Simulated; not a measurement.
# Co2Eu2Ge2, r2SCAN: a self-consistent calculation at fixed positions

Program: an electronic-structure code (development build), plane waves with its own PAW datasets. The cell is a known structure type with other elements put in, at an estimated volume. It was generated, and needn't be a real material.

## Input

Lengths are in Å, energies in eV and positions fractional. Keys for the starting density, mixing and convergence are left out.

```yaml
crystal:
  lattice:
    - [4.2600423, 0.0, 0.0]
    - [0.0, 4.2600423, 0.0]
    - [0.0, 0.0, 7.13866851]
  atoms:
    - { symbol: Co, position: [0.0, 0.0, 0.0], spin: 3.0 }
    - { symbol: Co, position: [0.5, 0.5, 0.0], spin: 3.0 }
    - { symbol: Eu, position: [0.0, 0.5, 0.33], spin: 7.0 }
    - { symbol: Eu, position: [0.5, 0.0, 0.67], spin: 7.0 }
    - { symbol: Ge, position: [0.0, 0.5, 0.83] }
    - { symbol: Ge, position: [0.5, 0.0, 0.17] }
kpoints:
  mp_grid: { grid: [4, 4, 3], shift: [0.5, 0.5, 0.5] }
magnetization:
  spin_polarized: true
scf:
  occupations: { method: fermi_dirac }
hamiltonian:
  pseudopotentials: { kind: paw }
  xc: r2scan
basis:
  ecutwfc: 500
```

## Result

- Free energy: -36431.9604 eV per cell, -6071.9934 eV per atom (its zero depends on the PAW datasets)
- Energy extrapolated to zero smearing: -36431.8604 eV per cell
- Valence electrons: 96
- k-points at the start of the run: 24 (the crystal's symmetry wasn't imposed)
- Spin: collinear
- Total spin moment of the cell: about 14.4 μB

Electrons near each atom are the smooth valence density's integral over a sphere (radii in Å: Co 1.39, Eu 1.40, Ge 1.40). The spheres may overlap, only waves up to 11 Å⁻¹ are summed, and the values aren't ionic charges. The spin moments are the program's own, from other spheres that don't overlap.

| Atom | Electrons | Spin moment, μB |
|---|---|---|
| Co 1 | 16.66 | 1.48 |
| Co 2 | 16.65 | -1.54 |
| Eu 3 | 14.80 | 6.84 |
| Eu 4 | 14.80 | 6.84 |
| Ge 5 | 13.21 | -0.03 |
| Ge 6 | 13.21 | -0.03 |

Long-wave Fourier components of the smooth valence density, as its integral over the cell times exp(-iG·r), in electrons:

| h k l | d, Å | Re | Im |
|---|---|---|---|
| 0 0 1 | 7.139 | 30.1 | 0.00 |
| 0 1 0 | 4.260 | 0.03 | 0.00 |
| 1 0 0 | 4.260 | 0.03 | 0.00 |
| 0 1 1 | 3.658 | -0.03 | 0.95 |
| 0 1 -1 | 3.658 | -0.03 | -0.95 |
| 1 0 1 | 3.658 | -0.03 | -0.95 |
| 1 0 -1 | 3.658 | -0.03 | 0.95 |
| 0 0 2 | 3.569 | 3.62 | 0.00 |
| 1 1 0 | 3.012 | -13.7 | 0.00 |
| 1 -1 0 | 3.012 | -13.7 | 0.00 |
| 1 1 1 | 2.775 | 24.0 | 0.00 |
| 1 1 -1 | 2.775 | 24.0 | 0.00 |
| 1 -1 1 | 2.775 | 24.0 | 0.00 |
| 1 -1 -1 | 2.775 | 24.0 | 0.00 |

This state isn't known to be the ground state.
